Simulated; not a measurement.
# Rh2O4, PBE +U: a self-consistent calculation at fixed positions

Program: an electronic-structure code (development build), plane waves with its own PAW datasets. The cell is a known structure type with other elements put in, at an estimated volume. It was generated, and needn't be a real material.

## Input

Lengths are in Å, energies in eV and positions fractional. Keys for the starting density, mixing and convergence are left out.

```yaml
crystal:
  lattice:
    - [4.6069266, 0.0, 0.0]
    - [0.0, 4.6069266, 0.0]
    - [0.0, 0.0, 3.02837092]
  symmetry: { detect: false, time_reversal: true }
  atoms:
    - { symbol: Rh, position: [0.0, 0.0, 0.0], spin: 5.0 }
    - { symbol: Rh, position: [0.5, 0.5, 0.5], spin: -5.0 }
    - { symbol: O, position: [0.304, 0.304, 0.0] }
    - { symbol: O, position: [0.696, 0.696, 0.0] }
    - { symbol: O, position: [0.804, 0.196, 0.5] }
    - { symbol: O, position: [0.196, 0.804, 0.5] }
kpoints:
  mp_grid: { grid: [4, 4, 6], shift: [0.0, 0.0, 0.0] }
magnetization:
  spin_polarized: true
scf:
  occupations: { method: gaussian, width: 0.0201 }
  lower_state_search: "off"
hamiltonian:
  pseudopotentials: { kind: paw }
  xc: pbe
  hubbard:
    projectors: all-electron-ortho-atomic
    sites: [{ l: d, u_eff: 2.55, site: 0 }, { l: d, u_eff: 2.55, site: 1 }]
basis:
  ecutwfc: 420
```

## Result

- Free energy: -15066.5845 eV per cell, -2511.0974 eV per atom (its zero depends on the PAW datasets)
- Energy extrapolated to zero smearing: -15066.5844 eV per cell
- Valence electrons: 58
- k-points at the start of the run: 52
- Spin: collinear
- Total spin moment of the cell: about 1.0 μB

Electrons near each atom are the smooth valence density's integral over a sphere (radii in Å: Rh 1.40, O 0.95). The spheres may overlap, only waves up to 11 Å⁻¹ are summed, and the values aren't ionic charges. The spin moments are the program's own, from other spheres that don't overlap.

| Atom | Electrons | Spin moment, μB |
|---|---|---|
| Rh 1 | 16.88 | 0.20 |
| Rh 2 | 16.88 | 0.20 |
| O 3 | 5.67 | 0.12 |
| O 4 | 5.67 | 0.12 |
| O 5 | 5.67 | 0.12 |
| O 6 | 5.67 | 0.12 |

Long-wave Fourier components of the smooth valence density, as its integral over the cell times exp(-iG·r), in electrons:

| h k l | d, Å | Re | Im |
|---|---|---|---|
| 1 1 0 | 3.258 | 24.3 | 0.00 |
| 1 -1 0 | 3.258 | 24.3 | 0.00 |
| 0 1 1 | 2.531 | 12.8 | 0.00 |
| 0 1 -1 | 2.531 | 12.8 | 0.00 |
| 1 0 1 | 2.531 | 12.8 | 0.00 |
| 1 0 -1 | 2.531 | 12.8 | 0.00 |
| 0 2 0 | 2.304 | 5.26 | 0.00 |
| 2 0 0 | 2.304 | 5.26 | 0.00 |
| 1 1 1 | 2.218 | -12.0 | 0.00 |
| 1 1 -1 | 2.218 | -12.0 | 0.00 |
| 1 -1 1 | 2.218 | 12.0 | 0.00 |
| 1 -1 -1 | 2.218 | 12.0 | 0.00 |
| 1 2 0 | 2.060 | 7.38 | 0.00 |
| 1 -2 0 | 2.060 | -7.39 | 0.00 |

This state isn't known to be the ground state.
